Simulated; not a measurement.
# SNa, a composed functional: a self-consistent calculation at fixed positions

Program: an electronic-structure code (development build), plane waves with its own PAW datasets. The cell is a known structure type with other elements put in, then strained and with its atoms displaced. It was generated, and needn't be a real material.

## Input

Lengths are in Å, energies in eV and positions fractional. Keys for the starting density, mixing and convergence are left out.

```yaml
crystal:
  lattice:
    - [-0.003458, 2.765536, 2.763718]
    - [2.764155, 0.001396, 2.758863]
    - [2.762107, 2.758635, 0.003444]
  atoms:
    - { symbol: S, position: [0.021639, 0.966465, 0.98965] }
    - { symbol: Na, position: [0.506047, 0.496715, 0.507767] }
kpoints:
  mp_grid: { grid: [6, 6, 6], shift: [0.0, 0.5, 0.5] }
magnetization:
  spin_polarized: false
scf:
  occupations: { method: fermi_dirac }
  lower_state_search: "off"
hamiltonian:
  pseudopotentials: { kind: paw }
  xc:
    exchange: { pbe: { weight: 1.0, kappa: 0.738, mu: 0.1628 } }
    correlation: pbe
basis:
  ecutwfc: 420
```

## Result

- Free energy: -2369.8684 eV per cell, -1184.9342 eV per atom (its zero depends on the PAW datasets)
- Energy extrapolated to zero smearing: -2369.8160 eV per cell
- Valence electrons: 15
- k-points at the start of the run: 108
- Spin: not polarised

Electrons near each atom are the smooth valence density's integral over a sphere (radii in Å: S 1.32, Na 1.40). The spheres may overlap, only waves up to 11 Å⁻¹ are summed, and the values aren't ionic charges.

| Atom | Electrons |
|---|---|
| S 1 | 5.07 |
| Na 2 | 8.40 |

Long-wave Fourier components of the smooth valence density, as its integral over the cell times exp(-iG·r), in electrons:

| h k l | d, Å | Re | Im |
|---|---|---|---|
| 1 0 0 | 3.195 | -3.97 | -0.13 |
| 1 1 1 | 3.190 | -3.97 | 0.86 |
| 0 1 0 | 3.188 | -4.02 | 0.47 |
| 0 0 1 | 3.184 | -3.95 | 0.52 |
| 0 1 1 | 2.765 | 8.53 | 0.42 |
| 1 0 1 | 2.761 | 8.57 | -0.71 |
| 1 1 0 | 2.760 | 8.59 | 0.05 |
| 1 -1 0 | 1.956 | 5.88 | -0.55 |
| 2 1 1 | 1.955 | 5.90 | -0.54 |
| 1 0 -1 | 1.954 | 5.91 | -0.08 |
| 1 2 1 | 1.953 | 5.87 | 0.00 |
| 1 1 2 | 1.952 | 5.87 | -0.46 |
| 0 1 -1 | 1.949 | 5.89 | 0.46 |
| 1 -1 -1 | 1.668 | -4.34 | -0.04 |

This state isn't known to be the ground state.
